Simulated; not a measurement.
# Mn8Br16, r2SCAN: a self-consistent calculation at fixed positions

Program: an electronic-structure code (development build), plane waves with its own PAW datasets. The cell is strained, with displaced atoms. It was generated, and needn't be a real material.

## Input

Lengths are in Å, energies in eV and positions fractional. Keys for the starting density, mixing and convergence are left out.

```yaml
crystal:
  lattice:
    - [6.116903, 3.485653, 0.132147]
    - [-3.720553, 6.59956, 6.05427]
    - [4.03095, -6.642665, 6.291899]
  atoms:
    - { symbol: Mn, position: [0.996235, 0.010977, 0.989096] }
    - { symbol: Mn, position: [0.00705, 0.493096, 0.505669] }
    - { symbol: Mn, position: [0.028115, 0.743465, 0.272062] }
    - { symbol: Mn, position: [0.049563, 0.242761, 0.758252] }
    - { symbol: Mn, position: [0.479056, 0.634288, 0.399592] }
    - { symbol: Mn, position: [0.496051, 0.139454, 0.860469] }
    - { symbol: Mn, position: [0.497956, 0.831191, 0.133866] }
    - { symbol: Mn, position: [0.512595, 0.373283, 0.631469] }
    - { symbol: Br, position: [0.177265, 0.752847, 0.502773] }
    - { symbol: Br, position: [0.163598, 0.252147, 0.977856] }
    - { symbol: Br, position: [0.174826, 0.01965, 0.259749] }
    - { symbol: Br, position: [0.160848, 0.508488, 0.770614] }
    - { symbol: Br, position: [0.639284, 0.118748, 0.134225] }
    - { symbol: Br, position: [0.674478, 0.613705, 0.649979] }
    - { symbol: Br, position: [0.658858, 0.862283, 0.382847] }
    - { symbol: Br, position: [0.654411, 0.355065, 0.874213] }
    - { symbol: Br, position: [0.347323, 0.409124, 0.402192] }
    - { symbol: Br, position: [0.367068, 0.8619, 0.864989] }
    - { symbol: Br, position: [0.345267, 0.621232, 0.137599] }
    - { symbol: Br, position: [0.325138, 0.118392, 0.649805] }
    - { symbol: Br, position: [0.832568, 0.524309, 0.282642] }
    - { symbol: Br, position: [0.841492, 0.004726, 0.757945] }
    - { symbol: Br, position: [0.84084, 0.766325, 0.997936] }
    - { symbol: Br, position: [0.838296, 0.241249, 0.499756] }
kpoints:
  mp_grid: { grid: [3, 2, 2], shift: [0.5, 0.5, 0.0] }
magnetization:
  spin_polarized: false
scf:
  occupations: { method: fermi_dirac }
  lower_state_search: "off"
hamiltonian:
  pseudopotentials: { kind: paw }
  xc: r2scan
basis:
  ecutwfc: 500
```

## Result

- Free energy: -75914.5916 eV per cell, -3163.1080 eV per atom (its zero depends on the PAW datasets)
- Energy extrapolated to zero smearing: -75913.7853 eV per cell
- Valence electrons: 232
- k-points at the start of the run: 6
- Spin: not polarised

Electrons near each atom are the smooth valence density's integral over a sphere (radii in Å: Mn 1.40, Br 1.40). The spheres may overlap, only waves up to 11 Å⁻¹ are summed, and the values aren't ionic charges.

| Atom | Electrons |
|---|---|
| Mn 1 | 13.83 |
| Mn 2 | 13.88 |
| Mn 3 | 13.90 |
| Mn 4 | 14.18 |
| Mn 5 | 14.13 |
| Mn 6 | 14.12 |
| Mn 7 | 13.96 |
| Mn 8 | 13.89 |
| Br 9 | 6.11 |
| Br 10 | 6.15 |
| Br 11 | 5.99 |
| Br 12 | 6.02 |
| Br 13 | 6.00 |
| Br 14 | 6.04 |
| Br 15 | 6.05 |
| Br 16 | 6.12 |
| Br 17 | 6.15 |
| Br 18 | 6.00 |
| Br 19 | 6.14 |
| Br 20 | 6.17 |
| Br 21 | 6.08 |
| Br 22 | 6.06 |
| Br 23 | 6.03 |
| Br 24 | 6.02 |

Long-wave Fourier components of the smooth valence density, as its integral over the cell times exp(-iG·r), in electrons:

| h k l | d, Å | Re | Im |
|---|---|---|---|
| 0 0 1 | 9.760 | -4.77 | 7.24 |
| 0 1 0 | 9.471 | -3.25 | 1.85 |
| 0 1 -1 | 7.669 | -6.29 | -6.51 |
| 1 0 0 | 7.036 | -3.23 | -8.30 |
| 0 1 1 | 6.168 | 110 | -2.35 |
| 1 0 1 | 5.811 | 0.73 | 0.91 |
| 1 1 0 | 5.711 | 3.14 | -1.85 |
| 1 0 -1 | 5.609 | -0.57 | 1.43 |
| 1 -1 0 | 5.587 | 3.41 | 5.33 |
| 1 -1 1 | 5.212 | 10.8 | 10.6 |
| 1 1 -1 | 5.157 | 0.23 | 4.93 |
| 0 0 2 | 4.880 | -3.13 | 11.0 |
| 0 1 -2 | 4.775 | -5.55 | -0.41 |
| 0 2 0 | 4.736 | -10.0 | -7.82 |

This state isn't known to be the ground state.
